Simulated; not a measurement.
# N4H8MnCl2Br, r2SCAN: a self-consistent calculation at fixed positions

Program: an electronic-structure code (development build), plane waves with its own PAW datasets. The cell is a crystal's, with a point defect. It was generated, and needn't be a real material.

## Input

Lengths are in Å, energies in eV and positions fractional. Keys for the starting density, mixing and convergence are left out.

```yaml
crystal:
  lattice:
    - [4.848055, 4.247918, 0.123788]
    - [4.940366, -4.352561, 0.097711]
    - [1.135051, -0.026671, -4.236812]
  atoms:
    - { symbol: "N", position: [0.264378, 0.844137, 0.620492] }
    - { symbol: "N", position: [0.149994, 0.749207, 0.39956] }
    - { symbol: "N", position: [0.758197, 0.150232, 0.386541] }
    - { symbol: "N", position: [0.848758, 0.250878, 0.617189] }
    - { symbol: H, position: [0.323031, 0.984385, 0.472298] }
    - { symbol: H, position: [0.020937, 0.665594, 0.522616] }
    - { symbol: H, position: [0.657739, 0.01275, 0.52719] }
    - { symbol: H, position: [0.988005, 0.326372, 0.481523] }
    - { symbol: Mn, position: [0.998488, 0.997125, 0.996783] }
    - { symbol: Cl, position: [0.287017, 0.281681, 0.003991] }
    - { symbol: Cl, position: [0.707019, 0.715762, 0.000476] }
    - { symbol: H, position: [0.362293, 0.728841, 0.70448] }
    - { symbol: H, position: [0.267096, 0.627584, 0.309455] }
    - { symbol: H, position: [0.632795, 0.271493, 0.30246] }
    - { symbol: H, position: [0.736888, 0.372748, 0.703357] }
    - { symbol: Br, position: [0.501718, 0.466212, 0.482098] }
kpoints:
  mp_grid: { grid: [3, 3, 4], shift: [0.5, 0.0, 0.0] }
magnetization:
  spin_polarized: false
scf:
  occupations: { method: fermi_dirac }
  lower_state_search: "off"
hamiltonian:
  pseudopotentials: { kind: paw }
  xc: r2scan
basis:
  ecutwfc: 500
```

## Result

- Free energy: -10528.1183 eV per cell, -658.0074 eV per atom (its zero depends on the PAW datasets)
- Energy extrapolated to zero smearing: -10527.9653 eV per cell
- Valence electrons: 64
- k-points at the start of the run: 19
- Spin: not polarised

Electrons near each atom are the smooth valence density's integral over a sphere (radii in Å: N 1.02, H 0.66, Mn 1.40, Cl 1.28, Br 1.40). The spheres may overlap, only waves up to 11 Å⁻¹ are summed, and the values aren't ionic charges.

| Atom | Electrons |
|---|---|
| N 1 | 5.26 |
| N 2 | 5.19 |
| N 3 | 5.13 |
| N 4 | 5.22 |
| H 5 | 0.81 |
| H 6 | 0.87 |
| H 7 | 0.69 |
| H 8 | 0.81 |
| Mn 9 | 13.77 |
| Cl 10 | 6.16 |
| Cl 11 | 6.15 |
| H 12 | 1.03 |
| H 13 | 0.85 |
| H 14 | 0.88 |
| H 15 | 0.87 |
| Br 16 | 6.36 |

Long-wave Fourier components of the smooth valence density, as its integral over the cell times exp(-iG·r), in electrons:

| h k l | d, Å | Re | Im |
|---|---|---|---|
| 0 1 0 | 6.440 | 10.1 | -0.88 |
| 1 0 0 | 6.319 | 9.54 | 0.07 |
| 1 1 0 | 4.755 | 22.8 | 0.70 |
| 1 -1 0 | 4.299 | 9.76 | -0.41 |
| 0 0 1 | 4.261 | 1.74 | 0.07 |
| 0 1 1 | 3.860 | 10.2 | 1.47 |
| 1 0 1 | 3.812 | 10.3 | 0.77 |
| 1 1 1 | 3.629 | -2.03 | -0.61 |
| 0 1 -1 | 3.311 | 9.35 | 0.05 |
| 1 0 -1 | 3.307 | 8.26 | -0.28 |
| 0 2 0 | 3.220 | -3.55 | 1.53 |
| 2 0 0 | 3.159 | -2.63 | 0.74 |
| 1 -1 -1 | 3.037 | 24.6 | 1.15 |
| 1 -1 1 | 3.016 | 24.3 | -0.47 |

This state isn't known to be the ground state.
